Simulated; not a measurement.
# Au4Pr4Mg4, a composed functional: a self-consistent calculation at fixed positions

Program: an electronic-structure code (development build), plane waves with its own PAW datasets. The cell is a known structure type with other elements put in, at an estimated volume. It was generated, and needn't be a real material.

## Input

Lengths are in Å, energies in eV and positions fractional. Keys for the starting density, mixing and convergence are left out.

```yaml
crystal:
  lattice:
    - [7.714118, 0.0, 0.0]
    - [0.0, 4.557013, 0.0]
    - [0.0, 0.0, 9.032538]
  atoms:
    - { symbol: Au, position: [0.2653, 0.25, 0.37258] }
    - { symbol: Au, position: [0.2347, 0.75, 0.87258] }
    - { symbol: Au, position: [0.7653, 0.25, 0.12742] }
    - { symbol: Au, position: [0.7347, 0.75, 0.62742] }
    - { symbol: Pr, position: [0.03405, 0.25, 0.67447] }
    - { symbol: Pr, position: [0.46595, 0.75, 0.17447] }
    - { symbol: Pr, position: [0.53405, 0.25, 0.82553] }
    - { symbol: Pr, position: [0.96595, 0.75, 0.32553] }
    - { symbol: Mg, position: [0.1391, 0.25, 0.0618] }
    - { symbol: Mg, position: [0.3609, 0.75, 0.5618] }
    - { symbol: Mg, position: [0.6391, 0.25, 0.4382] }
    - { symbol: Mg, position: [0.8609, 0.75, 0.9382] }
kpoints:
  mp_grid: { grid: [3, 4, 2], shift: [0.0, 0.5, 0.5] }
magnetization:
  spin_polarized: false
scf:
  occupations: { method: methfessel_paxton, width: 0.1343 }
  lower_state_search: "off"
hamiltonian:
  pseudopotentials: { kind: paw }
  xc: { exchange: rpbe, correlation: pbe }
basis:
  ecutwfc: 420
```

## Result

- Free energy: -88141.9809 eV per cell, -7345.1651 eV per atom (its zero depends on the PAW datasets)
- Energy extrapolated to zero smearing: -88141.9815 eV per cell
- Valence electrons: 168
- k-points at the start of the run: 4
- Spin: not polarised

Electrons near each atom are the smooth valence density's integral over a sphere (radii in Å: Au 1.40, Pr 1.40, Mg 1.40). The spheres may overlap, only waves up to 11 Å⁻¹ are summed, and the values aren't ionic charges.

| Atom | Electrons |
|---|---|
| Au 1 | 17.83 |
| Au 2 | 17.83 |
| Au 3 | 17.83 |
| Au 4 | 17.83 |
| Pr 5 | 10.34 |
| Pr 6 | 10.34 |
| Pr 7 | 10.34 |
| Pr 8 | 10.34 |
| Mg 9 | 8.89 |
| Mg 10 | 8.89 |
| Mg 11 | 8.89 |
| Mg 12 | 8.89 |

Long-wave Fourier components of the smooth valence density, as the integral over the cell of the density times exp(-iG·r), in electrons:

| h k l | d, Å | Re | Im |
|---|---|---|---|
| 1 0 1 | 5.866 | 7.53 | 0.00 |
| 1 0 -1 | 5.866 | 7.53 | 0.00 |
| 0 0 2 | 4.516 | 1.91 | 0.00 |
| 0 1 1 | 4.069 | -25.9 | 0.00 |
| 0 1 -1 | 4.069 | 25.9 | 0.00 |
| 1 0 2 | 3.897 | 34.2 | 0.00 |
| 1 0 -2 | 3.897 | -34.2 | 0.00 |
| 2 0 0 | 3.857 | -33.6 | 0.00 |
| 1 1 1 | 3.599 | 18.3 | 0.00 |
| 1 1 -1 | 3.599 | 18.3 | 0.00 |
| 1 -1 1 | 3.599 | -18.3 | 0.00 |
| 1 -1 -1 | 3.599 | -18.3 | 0.00 |
| 2 0 1 | 3.547 | 6.16 | 0.00 |
| 2 0 -1 | 3.547 | -6.16 | 0.00 |

This state isn't known to be the ground state. Spin polarisation was switched off, and a magnetic state may lie much lower.
